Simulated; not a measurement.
# Ca, PBE: a self-consistent calculation at fixed positions

Program: an electronic-structure code (development build), plane waves with its own PAW datasets. The cell is a known structure type with other elements put in, at an estimated volume. It was generated, and needn't be a real material.

## Input

Lengths are in Å, energies in eV and positions fractional. Keys for the starting density, mixing and convergence are left out.

```yaml
crystal:
  lattice:
    - [0.0, 2.843153, 2.843153]
    - [2.843153, 0.0, 2.843153]
    - [2.843153, 2.843153, 0.0]
  atoms:
    - { symbol: Ca, position: [0.0, 0.0, 0.0] }
kpoints:
  mp_grid: { grid: [6, 6, 6], shift: [0.0, 0.0, 0.0] }
magnetization:
  spin_polarized: false
scf:
  occupations: { method: fermi_dirac }
  lower_state_search: "off"
hamiltonian:
  pseudopotentials: { kind: paw }
  xc: pbe
basis:
  ecutwfc: 420
```

## Result

- Free energy: -1816.8525 eV per cell, -1816.8525 eV per atom (its zero depends on the PAW datasets)
- Energy extrapolated to zero smearing: -1816.8241 eV per cell
- Valence electrons: 10
- k-points at the start of the run: 16
- Spin: not polarised

Electrons near each atom are the smooth valence density's integral over a sphere (radii in Å: Ca 1.40). The spheres may overlap, only waves up to 11 Å⁻¹ are summed, and the values aren't ionic charges.

| Atom | Electrons |
|---|---|
| Ca 1 | 8.30 |

Long-wave Fourier components of the smooth valence density, as its integral over the cell times exp(-iG·r), in electrons:

| h k l | d, Å | Re | Im |
|---|---|---|---|
| 0 0 1 | 3.283 | 5.89 | 0.00 |
| 0 1 0 | 3.283 | 5.89 | 0.00 |
| 1 0 0 | 3.283 | 5.89 | 0.00 |
| 1 1 1 | 3.283 | 5.89 | 0.00 |
| 0 1 1 | 2.843 | 5.34 | 0.00 |
| 1 0 1 | 2.843 | 5.34 | 0.00 |
| 1 1 0 | 2.843 | 5.34 | 0.00 |
| 1 2 1 | 2.010 | 3.66 | 0.00 |
| 2 1 1 | 2.010 | 3.66 | 0.00 |
| 0 1 -1 | 2.010 | 3.66 | 0.00 |
| 1 0 -1 | 2.010 | 3.66 | 0.00 |
| 1 1 2 | 2.010 | 3.66 | 0.00 |
| 1 -1 0 | 2.010 | 3.66 | 0.00 |
| 0 1 2 | 1.714 | 2.76 | 0.00 |

This state isn't known to be the ground state.
